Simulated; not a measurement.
# Gd2Rb2Cd2Se6S, a composed functional: a self-consistent calculation at fixed positions

Program: an electronic-structure code (development build), plane waves with its own PAW datasets. The cell is a crystal's, with a point defect. It was generated, and needn't be a real material.

## Input

Lengths are in Å, energies in eV and positions fractional. Keys for the starting density, mixing and convergence are left out.

```yaml
crystal:
  lattice:
    - [4.27377, 0.039194, 0.034538]
    - [2.064367, -7.812898, 0.147064]
    - [-0.09005, 0.182898, -11.187884]
  atoms:
    - { symbol: Gd, position: [0.00614, 0.001065, 0.997603] }
    - { symbol: Gd, position: [0.003485, 0.998878, 0.502895] }
    - { symbol: Rb, position: [0.739876, 0.514483, 0.753185] }
    - { symbol: Rb, position: [0.264907, 0.487484, 0.247038] }
    - { symbol: Cd, position: [0.464795, 0.079342, 0.738996] }
    - { symbol: Cd, position: [0.553355, 0.912149, 0.251727] }
    - { symbol: Se, position: [0.384786, 0.232218, 0.953015] }
    - { symbol: Se, position: [0.627495, 0.746783, 0.454652] }
    - { symbol: Se, position: [0.614465, 0.75228, 0.048313] }
    - { symbol: Se, position: [0.38351, 0.243174, 0.550748] }
    - { symbol: Se, position: [0.054005, 0.886146, 0.750542] }
    - { symbol: Se, position: [0.939078, 0.11844, 0.245221] }
    - { symbol: S, position: [0.803975, 0.364055, 0.020086] }
kpoints:
  mp_grid: { grid: [4, 3, 2], shift: [0.0, 0.0, 0.5] }
magnetization:
  spin_polarized: false
scf:
  occupations: { method: fermi_dirac }
  lower_state_search: "off"
hamiltonian:
  pseudopotentials: { kind: paw }
  xc: { exchange: { slater: 0.24, rpbe: 0.76 }, correlation: pbe }
basis:
  ecutwfc: 420
```

## Result

- Free energy: -75010.9505 eV per cell, -5770.0731 eV per atom (its zero depends on the PAW datasets)
- Energy extrapolated to zero smearing: -75010.0724 eV per cell
- Valence electrons: 196
- k-points at the start of the run: 12
- Spin: not polarised

Electrons near each atom are the smooth valence density's integral over a sphere (radii in Å: Gd 1.40, Rb 1.40, Cd 1.40, Se 1.40, S 1.32). The spheres may overlap, only waves up to 11 Å⁻¹ are summed, and the values aren't ionic charges.

| Atom | Electrons |
|---|---|
| Gd 1 | 15.87 |
| Gd 2 | 15.77 |
| Rb 3 | 7.46 |
| Rb 4 | 7.46 |
| Cd 5 | 18.89 |
| Cd 6 | 18.83 |
| Se 7 | 15.10 |
| Se 8 | 15.00 |
| Se 9 | 15.03 |
| Se 10 | 15.07 |
| Se 11 | 15.12 |
| Se 12 | 15.07 |
| S 13 | 5.24 |

Long-wave Fourier components of the smooth valence density, as its integral over the cell times exp(-iG·r), in electrons:

| h k l | d, Å | Re | Im |
|---|---|---|---|
| 0 0 1 | 11.182 | 4.88 | 0.12 |
| 0 1 0 | 7.828 | 70.5 | -3.18 |
| 0 1 -1 | 6.515 | -17.2 | -6.12 |
| 0 1 1 | 6.315 | 11.2 | -1.41 |
| 0 0 2 | 5.591 | 4.43 | -5.12 |
| 0 1 -2 | 4.623 | -6.76 | -1.68 |
| 0 1 2 | 4.480 | -12.8 | -4.48 |
| 1 0 0 | 4.142 | -17.8 | 5.92 |
| 1 1 0 | 4.103 | -15.0 | -4.06 |
| 0 2 0 | 3.914 | 3.78 | 0.27 |
| 1 0 -1 | 3.893 | -14.9 | 3.09 |
| 1 1 -1 | 3.882 | 20.1 | -4.54 |
| 1 0 1 | 3.875 | 19.2 | 2.69 |
| 1 1 1 | 3.821 | -13.3 | -5.09 |

This state isn't known to be the ground state.
